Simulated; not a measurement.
# Ba2Re2I2, a composed functional: a self-consistent calculation at fixed positions

Program: an electronic-structure code (development build), plane waves with its own PAW datasets. The cell is a known structure type with other elements put in, at an estimated volume. It was generated, and needn't be a real material.

## Input

Lengths are in Å, energies in eV and positions fractional. Keys for the starting density, mixing and convergence are left out.

```yaml
crystal:
  lattice:
    - [5.003183, 0.0, 0.0]
    - [0.0, 5.003183, 0.0]
    - [0.0, 0.0, 8.152453]
  atoms:
    - { symbol: Ba, position: [0.0, 0.5, 0.19] }
    - { symbol: Ba, position: [0.5, 0.0, 0.81] }
    - { symbol: Re, position: [0.0, 0.0, 0.0] }
    - { symbol: Re, position: [0.5, 0.5, 0.0] }
    - { symbol: I, position: [0.0, 0.5, 0.68] }
    - { symbol: I, position: [0.5, 0.0, 0.32] }
kpoints:
  mp_grid: { grid: [4, 4, 3], shift: [0.5, 0.5, 0.5] }
magnetization:
  spin_polarized: false
scf:
  occupations: { method: gaussian, width: 0.2723 }
  lower_state_search: "off"
hamiltonian:
  pseudopotentials: { kind: paw }
  xc: { exchange: { rpbe: 0.65, b88: 0.35 }, correlation: vwn5 }
basis:
  ecutwfc: 420
```

## Result

- Free energy: -49182.1840 eV per cell, -8197.0307 eV per atom (its zero depends on the PAW datasets)
- Energy extrapolated to zero smearing: -49181.8743 eV per cell
- Valence electrons: 84
- k-points at the start of the run: 6
- Spin: not polarised

Electrons near each atom are the smooth valence density's integral over a sphere (radii in Å: Ba 1.40, Re 1.40, I 1.40). The spheres may overlap, only waves up to 11 Å⁻¹ are summed, and the values aren't ionic charges.

| Atom | Electrons |
|---|---|
| Ba 1 | 7.61 |
| Ba 2 | 7.61 |
| Re 3 | 13.45 |
| Re 4 | 13.45 |
| I 5 | 15.12 |
| I 6 | 15.12 |

Long-wave Fourier components of the smooth valence density, as its integral over the cell times exp(-iG·r), in electrons:

| h k l | d, Å | Re | Im |
|---|---|---|---|
| 0 0 1 | 8.152 | 20.4 | 0.00 |
| 0 1 1 | 4.264 | 0.00 | -12.9 |
| 0 1 -1 | 4.264 | 0.00 | 12.9 |
| 1 0 1 | 4.264 | 0.00 | 12.9 |
| 1 0 -1 | 4.264 | 0.00 | -12.9 |
| 0 0 2 | 4.076 | -2.34 | 0.00 |
| 1 1 0 | 3.538 | -12.7 | 0.00 |
| 1 -1 0 | 3.538 | -12.7 | 0.00 |
| 1 1 1 | 3.245 | 24.2 | 0.00 |
| 1 1 -1 | 3.245 | 24.2 | 0.00 |
| 1 -1 1 | 3.245 | 24.2 | 0.00 |
| 1 -1 -1 | 3.245 | 24.2 | 0.00 |
| 0 1 2 | 3.160 | 0.00 | 21.6 |
| 0 1 -2 | 3.160 | 0.00 | -21.6 |

This state isn't known to be the ground state.
